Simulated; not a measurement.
# InCa6, r2SCAN: a self-consistent calculation at fixed positions

Program: an electronic-structure code (development build), plane waves with its own PAW datasets. The system is an isolated atom, molecule or cluster in a periodic box.

## Input

Lengths are in Å, energies in eV and positions fractional. Keys for the starting density, mixing and convergence are left out.

```yaml
crystal:
  lattice:
    - [14.040621, 0.0, 0.0]
    - [0.0, 14.040621, 0.0]
    - [0.0, 0.0, 14.040621]
  atoms:
    - { symbol: In, position: [0.5, 0.5, 0.5] }
    - { symbol: Ca, position: [0.325288671, 0.5, 0.5] }
    - { symbol: Ca, position: [0.5, 0.325288671, 0.5] }
    - { symbol: Ca, position: [0.5, 0.5, 0.325288671] }
    - { symbol: Ca, position: [0.5, 0.5, 0.674711329] }
    - { symbol: Ca, position: [0.5, 0.674711329, 0.5] }
    - { symbol: Ca, position: [0.674711329, 0.5, 0.5] }
kpoints:
  mp_grid: { grid: [1, 1, 1], shift: [0.0, 0.0, 0.0] }
magnetization:
  spin_polarized: false
scf:
  occupations: { method: fermi_dirac }
  lower_state_search: "off"
hamiltonian:
  pseudopotentials: { kind: paw }
  xc: r2scan
basis:
  ecutwfc: 500
```

## Result

- Free energy: -16527.6226 eV per cell, -2361.0889 eV per atom (its zero depends on the PAW datasets)
- Energy extrapolated to zero smearing: -16527.1445 eV per cell
- Valence electrons: 73
- k-points at the start of the run: 1
- Spin: not polarised

Electrons near each atom are the smooth valence density's integral over a sphere (radii in Å: In 1.40, Ca 1.40). The spheres may overlap, only waves up to 11 Å⁻¹ are summed, and the values aren't ionic charges.

| Atom | Electrons |
|---|---|
| In 1 | 12.53 |
| Ca 2 | 8.58 |
| Ca 3 | 8.58 |
| Ca 4 | 8.58 |
| Ca 5 | 8.58 |
| Ca 6 | 8.58 |
| Ca 7 | 8.58 |

Long-wave Fourier components of the smooth valence density, as its integral over the cell times exp(-iG·r), in electrons:

| h k l | d, Å | Re | Im |
|---|---|---|---|
| 0 0 1 | 14.041 | -59.8 | 0.00 |
| 0 1 0 | 14.041 | -59.8 | 0.00 |
| 1 0 0 | 14.041 | -59.8 | 0.00 |
| 0 1 1 | 9.928 | 47.9 | 0.00 |
| 0 1 -1 | 9.928 | 47.9 | 0.00 |
| 1 0 1 | 9.928 | 47.9 | 0.00 |
| 1 0 -1 | 9.928 | 47.9 | 0.00 |
| 1 1 0 | 9.928 | 47.9 | 0.00 |
| 1 -1 0 | 9.928 | 47.9 | 0.00 |
| 1 1 1 | 8.106 | -36.9 | 0.00 |
| 1 1 -1 | 8.106 | -36.9 | 0.00 |
| 1 -1 1 | 8.106 | -36.9 | 0.00 |
| 1 -1 -1 | 8.106 | -36.9 | 0.00 |
| 0 0 2 | 7.020 | 35.8 | 0.00 |

This state isn't known to be the ground state.
